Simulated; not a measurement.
# P2Pd2Sr, PBE: a self-consistent calculation at fixed positions

Program: an electronic-structure code (development build), plane waves with its own PAW datasets. The cell is strained, with displaced atoms. It was generated, and needn't be a real material.

## Input

Lengths are in Å, energies in eV and positions fractional. Keys for the starting density, mixing and convergence are left out.

```yaml
crystal:
  lattice:
    - [-0.021178, 4.291427, 0.048425]
    - [4.331001, -0.021178, 0.013864]
    - [2.139026, 2.079637, -4.87662]
  atoms:
    - { symbol: P, position: [0.398144, 0.387902, 0.225463] }
    - { symbol: P, position: [0.605646, 0.611561, 0.775845] }
    - { symbol: Pd, position: [0.741893, 0.253201, 0.490037] }
    - { symbol: Pd, position: [0.258111, 0.747989, 0.503539] }
    - { symbol: Sr, position: [0.000703, 0.989337, 0.001006] }
kpoints:
  mp_grid: { grid: [5, 5, 4], shift: [0.5, 0.0, 0.5] }
magnetization:
  spin_polarized: false
scf:
  occupations: { method: fermi_dirac }
  lower_state_search: "off"
hamiltonian:
  pseudopotentials: { kind: paw }
  xc: pbe
basis:
  ecutwfc: 420
```

## Result

- Free energy: -19005.4303 eV per cell, -3801.0861 eV per atom (its zero depends on the PAW datasets)
- Energy extrapolated to zero smearing: -19005.3974 eV per cell
- Valence electrons: 56
- k-points at the start of the run: 50
- Spin: not polarised

Electrons near each atom are the smooth valence density's integral over a sphere (radii in Å: P 1.39, Pd 1.40, Sr 1.40). The spheres may overlap, only waves up to 11 Å⁻¹ are summed, and the values aren't ionic charges.

| Atom | Electrons |
|---|---|
| P 1 | 4.78 |
| P 2 | 4.74 |
| Pd 3 | 17.38 |
| Pd 4 | 17.37 |
| Sr 5 | 8.10 |

Long-wave Fourier components of the smooth valence density, as the integral over the cell of the density times exp(-iG·r), in electrons:

| h k l | d, Å | Re | Im |
|---|---|---|---|
| 0 0 1 | 4.907 | -22.0 | -0.66 |
| 0 1 0 | 3.972 | 1.40 | 0.41 |
| 1 0 0 | 3.964 | 0.29 | 0.03 |
| 0 1 1 | 3.953 | 1.16 | 0.37 |
| 1 0 1 | 3.899 | 4.68 | 0.05 |
| 1 -1 0 | 3.063 | -15.3 | -0.48 |
| 1 1 1 | 3.033 | -15.2 | -0.18 |
| 1 0 -1 | 2.630 | 5.19 | 0.00 |
| 0 1 -1 | 2.619 | 6.29 | 0.26 |
| 1 -1 -1 | 2.612 | 25.0 | -0.59 |
| 1 1 0 | 2.604 | 24.9 | 0.15 |
| 0 1 2 | 2.602 | 6.43 | 0.25 |
| 1 -1 1 | 2.585 | 24.3 | 0.19 |
| 1 0 2 | 2.573 | 2.24 | -0.20 |

This state isn't known to be the ground state.
